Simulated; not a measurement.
# HAlGaSr, a composed functional: a self-consistent calculation at fixed positions

Program: an electronic-structure code (development build), plane waves with its own PAW datasets. The cell is a known structure type with other elements put in, at an estimated volume. It was generated, and needn't be a real material.

## Input

Lengths are in Å, energies in eV and positions fractional. Keys for the starting density, mixing and convergence are left out.

```yaml
crystal:
  lattice:
    - [4.197627, 0.0, 0.0]
    - [-2.098813, 3.635255, 0.0]
    - [0.0, 0.0, 4.886817]
  atoms:
    - { symbol: H, position: [0.6667, 0.3333, 0.925] }
    - { symbol: Al, position: [0.3333, 0.6667, 0.4337] }
    - { symbol: Ga, position: [0.6667, 0.3333, 0.5568] }
    - { symbol: Sr, position: [0.0, 0.0, 0.0] }
kpoints:
  mp_grid: { grid: [3, 3, 2], shift: [0, 0, 0] }
magnetization:
  spin_polarized: false
scf:
  occupations: { method: fermi_dirac }
hamiltonian:
  pseudopotentials: { kind: paw }
  xc: { exchange: pbesol, correlation: pbesol, exx: { coeff: 0.441 } }
basis:
  ecutwfc: 420
```

## Result

The hybrid ran on the mesh above. Its free energy and density were then corrected to a 5×5×4 mesh, by adding the change that a PBEsol run showed between the two meshes.

- Free energy: -7835.3582 eV per cell, -1958.8395 eV per atom (its zero depends on the PAW datasets)
- Valence electrons: 27
- k-points at the start of the run: 8
- Spin: not polarised

Electrons near each atom are the smooth valence density's integral over a sphere (radii in Å: H 0.66, Al 1.40, Ga 1.40, Sr 1.40). The spheres may overlap, only waves up to 11 Å⁻¹ are summed, and the values aren't ionic charges.

| Atom | Electrons |
|---|---|
| H 1 | 0.66 |
| Al 2 | 2.21 |
| Ga 3 | 12.26 |
| Sr 4 | 8.07 |

Long-wave Fourier components of the smooth valence density, as its integral over the cell times exp(-iG·r), in electrons:

| h k l | d, Å | Re | Im |
|---|---|---|---|
| 0 0 1 | 4.887 | -4.14 | 3.60 |
| 0 1 0 | 3.635 | -0.27 | -8.50 |
| 1 0 0 | 3.635 | -0.27 | 8.50 |
| 1 -1 0 | 3.635 | -0.28 | -8.49 |
| 0 1 1 | 2.917 | 11.6 | 4.79 |
| 0 1 -1 | 2.917 | 5.37 | 8.03 |
| 1 0 1 | 2.917 | 5.37 | -8.03 |
| 1 0 -1 | 2.917 | 11.6 | -4.79 |
| 1 -1 1 | 2.917 | 11.7 | 4.79 |
| 1 -1 -1 | 2.917 | 5.39 | 8.03 |
| 0 0 2 | 2.443 | 10.1 | -4.65 |
| 1 1 0 | 2.099 | 10.1 | 0.00 |
| 1 -2 0 | 2.099 | 10.1 | 0.00 |
| 2 -1 0 | 2.099 | 10.1 | 0.00 |

This state isn't known to be the ground state.
